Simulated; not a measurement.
# Er4In2Ge4, a composed functional: a self-consistent calculation at fixed positions

Program: an electronic-structure code (development build), plane waves with its own PAW datasets. The cell is a known structure type with other elements put in, then strained and with its atoms displaced. It was generated, and needn't be a real material.

## Input

Lengths are in Å, energies in eV and positions fractional. Keys for the starting density, mixing and convergence are left out.

```yaml
crystal:
  lattice:
    - [7.46624, 0.00534, -0.000511]
    - [0.00534, 7.463924, -0.000202]
    - [-0.000295, -0.000116, 4.31026]
  atoms:
    - { symbol: Er, position: [0.169059, 0.665516, 0.518168] }
    - { symbol: Er, position: [0.331354, 0.188817, 0.522243] }
    - { symbol: Er, position: [0.776525, 0.316296, 0.521562] }
    - { symbol: Er, position: [0.721649, 0.828949, 0.475172] }
    - { symbol: In, position: [0.970857, 0.946429, 0.028579] }
    - { symbol: In, position: [0.491586, 0.478204, 0.061068] }
    - { symbol: Ge, position: [0.358962, 0.870122, 0.020415] }
    - { symbol: Ge, position: [0.144072, 0.394731, 0.022336] }
    - { symbol: Ge, position: [0.640315, 0.108902, 0.005966] }
    - { symbol: Ge, position: [0.898567, 0.608927, 0.022686] }
kpoints:
  mp_grid: { grid: [3, 3, 4], shift: [0.5, 0.5, 0.5] }
magnetization:
  spin_polarized: false
scf:
  occupations: { method: fermi_dirac }
  lower_state_search: "off"
hamiltonian:
  pseudopotentials: { kind: paw }
  xc: { exchange: { slater: 0.13, rpw86: 0.87 }, correlation: pbe }
basis:
  ecutwfc: 420
```

## Result

- Free energy: -76883.2728 eV per cell, -7688.3273 eV per atom (its zero depends on the PAW datasets)
- Energy extrapolated to zero smearing: -76882.1631 eV per cell
- Valence electrons: 170
- k-points at the start of the run: 18
- Spin: not polarised

Electrons near each atom are the smooth valence density's integral over a sphere (radii in Å: Er 1.40, In 1.40, Ge 1.40). The spheres may overlap, only waves up to 11 Å⁻¹ are summed, and the values aren't ionic charges.

| Atom | Electrons |
|---|---|
| Er 1 | 20.02 |
| Er 2 | 19.98 |
| Er 3 | 19.99 |
| Er 4 | 20.03 |
| In 5 | 11.60 |
| In 6 | 11.54 |
| Ge 7 | 12.83 |
| Ge 8 | 13.06 |
| Ge 9 | 13.05 |
| Ge 10 | 13.13 |

Long-wave Fourier components of the smooth valence density, as its integral over the cell times exp(-iG·r), in electrons:

| h k l | d, Å | Re | Im |
|---|---|---|---|
| 1 0 0 | 7.466 | 1.55 | 3.50 |
| 0 1 0 | 7.464 | -3.12 | 1.77 |
| 1 1 0 | 5.282 | -14.1 | 25.1 |
| 1 -1 0 | 5.275 | -16.7 | -7.75 |
| 0 0 1 | 4.310 | -5.32 | -6.46 |
| 2 0 0 | 3.733 | -34.5 | 3.61 |
| 1 0 -1 | 3.733 | -0.94 | -5.76 |
| 0 1 -1 | 3.733 | -5.60 | 3.79 |
| 1 0 1 | 3.733 | 5.20 | -3.10 |
| 0 1 1 | 3.732 | 5.75 | 5.24 |
| 0 2 0 | 3.732 | -17.8 | 8.25 |
| 2 1 0 | 3.341 | 1.72 | 14.0 |
| 1 2 0 | 3.340 | -14.1 | -1.13 |
| 1 1 -1 | 3.340 | 3.99 | -4.20 |

This state isn't known to be the ground state.
